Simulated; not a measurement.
# Ba2BiYO6, PBE: a self-consistent calculation at fixed positions

Program: an electronic-structure code (development build), plane waves with its own PAW datasets. The cell is strained, with displaced atoms. It was generated, and needn't be a real material.

## Input

Lengths are in Å, energies in eV and positions fractional. Keys for the starting density, mixing and convergence are left out.

```yaml
crystal:
  lattice:
    - [0.010339, 4.372348, 4.40368]
    - [4.237115, -0.000291, 4.41431]
    - [4.288912, 4.434775, -0.052087]
  atoms:
    - { symbol: Ba, position: [0.250762, 0.24111, 0.252059] }
    - { symbol: Ba, position: [0.730548, 0.749816, 0.764253] }
    - { symbol: Bi, position: [0.997481, 0.000943, 0.997235] }
    - { symbol: "Y", position: [0.499026, 0.515016, 0.499651] }
    - { symbol: O, position: [0.76481, 0.242288, 0.242665] }
    - { symbol: O, position: [0.246563, 0.748868, 0.251748] }
    - { symbol: O, position: [0.227223, 0.761293, 0.760728] }
    - { symbol: O, position: [0.742488, 0.269858, 0.746762] }
    - { symbol: O, position: [0.243032, 0.237914, 0.761222] }
    - { symbol: O, position: [0.736331, 0.766756, 0.252037] }
kpoints:
  mp_grid: { grid: [4, 4, 4], shift: [0.0, 0.0, 0.0] }
magnetization:
  spin_polarized: false
scf:
  occupations: { method: fermi_dirac }
  lower_state_search: "off"
hamiltonian:
  pseudopotentials: { kind: paw }
  xc: pbe
basis:
  ecutwfc: 420
```

## Result

- Free energy: -31557.8599 eV per cell, -3155.7860 eV per atom (its zero depends on the PAW datasets)
- Energy extrapolated to zero smearing: -31557.8598 eV per cell
- Valence electrons: 82
- k-points at the start of the run: 36
- Spin: not polarised

Electrons near each atom are the smooth valence density's integral over a sphere (radii in Å: Ba 1.40, Bi 1.40, Y 1.40, O 0.95). The spheres may overlap, only waves up to 11 Å⁻¹ are summed, and the values aren't ionic charges.

| Atom | Electrons |
|---|---|
| Ba 1 | 7.32 |
| Ba 2 | 7.32 |
| Bi 3 | 13.05 |
| Y 4 | 9.20 |
| O 5 | 5.65 |
| O 6 | 5.63 |
| O 7 | 5.70 |
| O 8 | 5.64 |
| O 9 | 5.62 |
| O 10 | 5.64 |

Long-wave Fourier components of the smooth valence density, as the integral over the cell of the density times exp(-iG·r), in electrons:

| h k l | d, Å | Re | Im |
|---|---|---|---|
| 0 0 1 | 5.102 | 4.62 | 0.12 |
| 1 1 1 | 5.023 | 4.17 | 0.94 |
| 0 1 0 | 5.021 | 4.64 | 0.68 |
| 1 0 0 | 5.007 | 3.43 | 0.10 |
| 1 1 0 | 4.435 | 17.2 | -2.23 |
| 1 0 1 | 4.403 | 17.1 | 0.30 |
| 0 1 1 | 4.257 | 17.1 | -1.25 |
| 0 1 -1 | 3.147 | 11.8 | 0.20 |
| 2 1 1 | 3.103 | 11.3 | 0.03 |
| 1 0 -1 | 3.086 | 11.5 | -0.25 |
| 1 1 2 | 3.083 | 11.3 | -0.31 |
| 1 2 1 | 3.057 | 11.1 | -0.95 |
| 1 -1 0 | 3.039 | 11.1 | 0.47 |
| 1 1 -1 | 2.683 | 1.44 | 0.26 |

This state isn't known to be the ground state.
